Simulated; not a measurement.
# Co3LaGa2, a composed functional: a self-consistent calculation at fixed positions

Program: an electronic-structure code (development build), plane waves with its own PAW datasets. The cell is a known structure type with other elements put in, at an estimated volume. It was generated, and needn't be a real material.

## Input

Lengths are in Å, energies in eV and positions fractional. Keys for the starting density, mixing and convergence are left out.

```yaml
crystal:
  lattice:
    - [4.471966, 7.745671, 0.0]
    - [-4.471966, 7.745671, 0.0]
    - [0.0, 0.0, 4.123363]
  atoms:
    - { symbol: Co, position: [0.5, 0.5, 0.5] }
    - { symbol: Co, position: [0.5, 0.0, 0.5] }
    - { symbol: Co, position: [0.0, 0.5, 0.5] }
    - { symbol: La, position: [0.0, 0.0, 0.0] }
    - { symbol: Ga, position: [0.3333, 0.3334, 0.0] }
    - { symbol: Ga, position: [0.6666, 0.6667, 0.0] }
kpoints:
  mp_grid: { grid: [3, 3, 5], shift: [0.0, 0.0, 0.5] }
magnetization:
  spin_polarized: false
scf:
  occupations: { method: fermi_dirac }
  lower_state_search: "off"
hamiltonian:
  pseudopotentials: { kind: paw }
  xc: { exchange: { pbe: 0.2, rpw86: 0.8 }, correlation: lyp }
basis:
  ecutwfc: 420
```

## Result

- Free energy: -29337.0078 eV per cell, -4889.5013 eV per atom (its zero depends on the PAW datasets)
- Energy extrapolated to zero smearing: -29336.4459 eV per cell
- Valence electrons: 88
- k-points at the start of the run: 12
- Spin: not polarised

Electrons near each atom are the smooth valence density's integral over a sphere (radii in Å: Co 1.39, La 1.40, Ga 1.40). The spheres may overlap, only waves up to 11 Å⁻¹ are summed, and the values aren't ionic charges.

| Atom | Electrons |
|---|---|
| Co 1 | 15.86 |
| Co 2 | 15.86 |
| Co 3 | 15.86 |
| La 4 | 8.05 |
| Ga 5 | 11.53 |
| Ga 6 | 11.53 |

Long-wave Fourier components of the smooth valence density, as its integral over the cell times exp(-iG·r), in electrons:

| h k l | d, Å | Re | Im |
|---|---|---|---|
| 0 1 0 | 7.746 | -19.3 | 0.00 |
| 1 0 0 | 7.746 | -19.3 | 0.00 |
| 1 1 0 | 7.746 | -19.3 | 0.00 |
| 1 -1 0 | 4.472 | 13.3 | 0.01 |
| 1 2 0 | 4.472 | 13.3 | -0.01 |
| 2 1 0 | 4.472 | 13.3 | 0.01 |
| 0 0 1 | 4.123 | -16.5 | 0.00 |
| 0 2 0 | 3.873 | 37.6 | 0.01 |
| 2 0 0 | 3.873 | 37.6 | -0.01 |
| 2 2 0 | 3.873 | 37.5 | 0.00 |
| 0 1 1 | 3.640 | 8.76 | 0.00 |
| 0 1 -1 | 3.640 | 8.76 | 0.00 |
| 1 0 1 | 3.640 | 8.76 | 0.00 |
| 1 0 -1 | 3.640 | 8.76 | 0.00 |

This state isn't known to be the ground state.
